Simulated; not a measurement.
# Br6Al2, HSE06: a self-consistent calculation at fixed positions

Program: an electronic-structure code (development build), plane waves with its own PAW datasets. The cell is a known structure type with other elements put in, at an estimated volume. It was generated, and needn't be a real material.

## Input

Lengths are in Å, energies in eV and positions fractional. Keys for the starting density, mixing and convergence are left out.

```yaml
crystal:
  lattice:
    - [3.13397, 5.423241, 0.0]
    - [3.13397, -5.423241, 0.0]
    - [2.040557, 0.0, -6.188187]
  atoms:
    - { symbol: Br, position: [0.42689, 0.06951, 0.2248] }
    - { symbol: Br, position: [0.93049, 0.57311, 0.7752] }
    - { symbol: Br, position: [0.57311, 0.93049, 0.7752] }
    - { symbol: Br, position: [0.06951, 0.42689, 0.2248] }
    - { symbol: Br, position: [0.2147, 0.2147, 0.7737] }
    - { symbol: Br, position: [0.7853, 0.7853, 0.2263] }
    - { symbol: Al, position: [0.1662, 0.8338, 0.0] }
    - { symbol: Al, position: [0.8338, 0.1662, 0.0] }
kpoints:
  mp_grid: { grid: [2, 2, 2], shift: [0, 0, 0] }
magnetization:
  spin_polarized: false
scf:
  occupations: { method: gaussian, width: 0.0776 }
hamiltonian:
  pseudopotentials: { kind: paw }
  xc: hse06
basis:
  ecutwfc: 420
```

## Result

The hybrid ran on the mesh above. Its free energy and density were then corrected to a 4×4×3 mesh, by adding the change that a PBE run showed between the two meshes.

- Free energy: -17795.1403 eV per cell, -2224.3925 eV per atom (its zero depends on the PAW datasets)
- Valence electrons: 48
- k-points at the start of the run: 6
- Spin: not polarised

Electrons near each atom are the smooth valence density's integral over a sphere (radii in Å: Br 1.40, Al 1.40). The spheres may overlap, only waves up to 11 Å⁻¹ are summed, and the values aren't ionic charges.

| Atom | Electrons |
|---|---|
| Br 1 | 6.20 |
| Br 2 | 6.20 |
| Br 3 | 6.20 |
| Br 4 | 6.20 |
| Br 5 | 6.20 |
| Br 6 | 6.20 |
| Al 7 | 2.32 |
| Al 8 | 2.32 |

Long-wave Fourier components of the smooth valence density, as the integral over the cell of the density times exp(-iG·r), in electrons:

| h k l | d, Å | Re | Im |
|---|---|---|---|
| 0 0 1 | 6.188 | 9.10 | 0.00 |
| 1 -1 0 | 5.423 | -4.26 | 0.00 |
| 0 1 0 | 5.218 | 3.95 | 0.00 |
| 1 0 0 | 5.218 | 3.95 | 0.00 |
| 0 1 1 | 4.671 | 2.70 | 0.00 |
| 1 0 1 | 4.671 | 2.70 | 0.00 |
| 1 -1 1 | 4.079 | -1.42 | 0.00 |
| 1 -1 -1 | 4.079 | -1.42 | 0.00 |
| 0 1 -1 | 3.539 | 0.16 | 0.00 |
| 1 0 -1 | 3.539 | 0.16 | 0.00 |
| 0 0 2 | 3.094 | -16.1 | 0.00 |
| 1 -2 0 | 3.090 | 0.30 | 0.00 |
| 2 -1 0 | 3.090 | 0.30 | 0.00 |
| 1 1 1 | 3.086 | 0.47 | 0.00 |

This state isn't known to be the ground state.
